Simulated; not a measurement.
# CsSbF6, ωPBEh: a self-consistent calculation at fixed positions

Program: an electronic-structure code (development build), plane waves with its own PAW datasets. The cell is strained, with displaced atoms. It was generated, and needn't be a real material.

## Input

Lengths are in Å, energies in eV and positions fractional. Keys for the starting density, mixing and convergence are left out.

```yaml
crystal:
  lattice:
    - [3.975833, 2.324285, 2.683789]
    - [-4.124539, 2.378154, 2.852572]
    - [-0.027701, -4.560527, 2.650593]
  atoms:
    - { symbol: Cs, position: [0.515324, 0.517423, 0.50684] }
    - { symbol: Sb, position: [0.012226, 0.019565, 0.990721] }
    - { symbol: F, position: [0.175202, 0.285924, 0.912089] }
    - { symbol: F, position: [0.917575, 0.205921, 0.323775] }
    - { symbol: F, position: [0.294445, 0.901433, 0.200384] }
    - { symbol: F, position: [0.780832, 0.73447, 0.107882] }
    - { symbol: F, position: [0.076362, 0.801085, 0.724075] }
    - { symbol: F, position: [0.733312, 0.097105, 0.82764] }
kpoints:
  mp_grid: { grid: [2, 2, 2], shift: [0, 0, 0] }
magnetization:
  spin_polarized: false
scf:
  occupations: { method: fermi_dirac }
hamiltonian:
  pseudopotentials: { kind: paw }
  xc: wpbeh
basis:
  ecutwfc: 420
```

## Result

The hybrid ran on the mesh above. Its free energy and density were then corrected to a 4×4×4 mesh, by adding the change that a PBE run showed between the two meshes.

- Free energy: -17010.7120 eV per cell, -2126.3390 eV per atom (its zero depends on the PAW datasets)
- Valence electrons: 66
- k-points at the start of the run: 8
- Spin: not polarised

Electrons near each atom are the smooth valence density's integral over a sphere (radii in Å: Cs 1.40, Sb 1.40, F 0.96). The spheres may overlap, only waves up to 11 Å⁻¹ are summed, and the values aren't ionic charges.

| Atom | Electrons |
|---|---|
| Cs 1 | 6.68 |
| Sb 2 | 14.60 |
| F 3 | 6.86 |
| F 4 | 6.70 |
| F 5 | 6.72 |
| F 6 | 6.70 |
| F 7 | 6.79 |
| F 8 | 6.87 |

Long-wave Fourier components of the smooth valence density, as its integral over the cell times exp(-iG·r), in electrons:

| h k l | d, Å | Re | Im |
|---|---|---|---|
| 0 1 0 | 5.475 | 18.2 | -0.60 |
| 1 0 0 | 5.245 | 19.0 | 0.81 |
| 0 0 1 | 5.191 | 17.4 | 0.26 |
| 1 -1 0 | 4.047 | 14.4 | 3.46 |
| 0 1 -1 | 4.024 | 13.6 | -0.97 |
| 1 0 -1 | 3.982 | 12.8 | -3.70 |
| 1 1 0 | 3.572 | 15.1 | -4.06 |
| 0 1 1 | 3.554 | 17.1 | -0.64 |
| 1 0 1 | 3.454 | 13.7 | 1.73 |
| 1 1 -1 | 3.221 | 11.5 | -2.40 |
| 1 -1 -1 | 3.219 | 10.8 | 0.71 |
| 1 -1 1 | 3.165 | 11.5 | 2.38 |
| 0 2 0 | 2.737 | -4.75 | -0.81 |
| 1 1 1 | 2.726 | -17.8 | 2.00 |

This state isn't known to be the ground state.
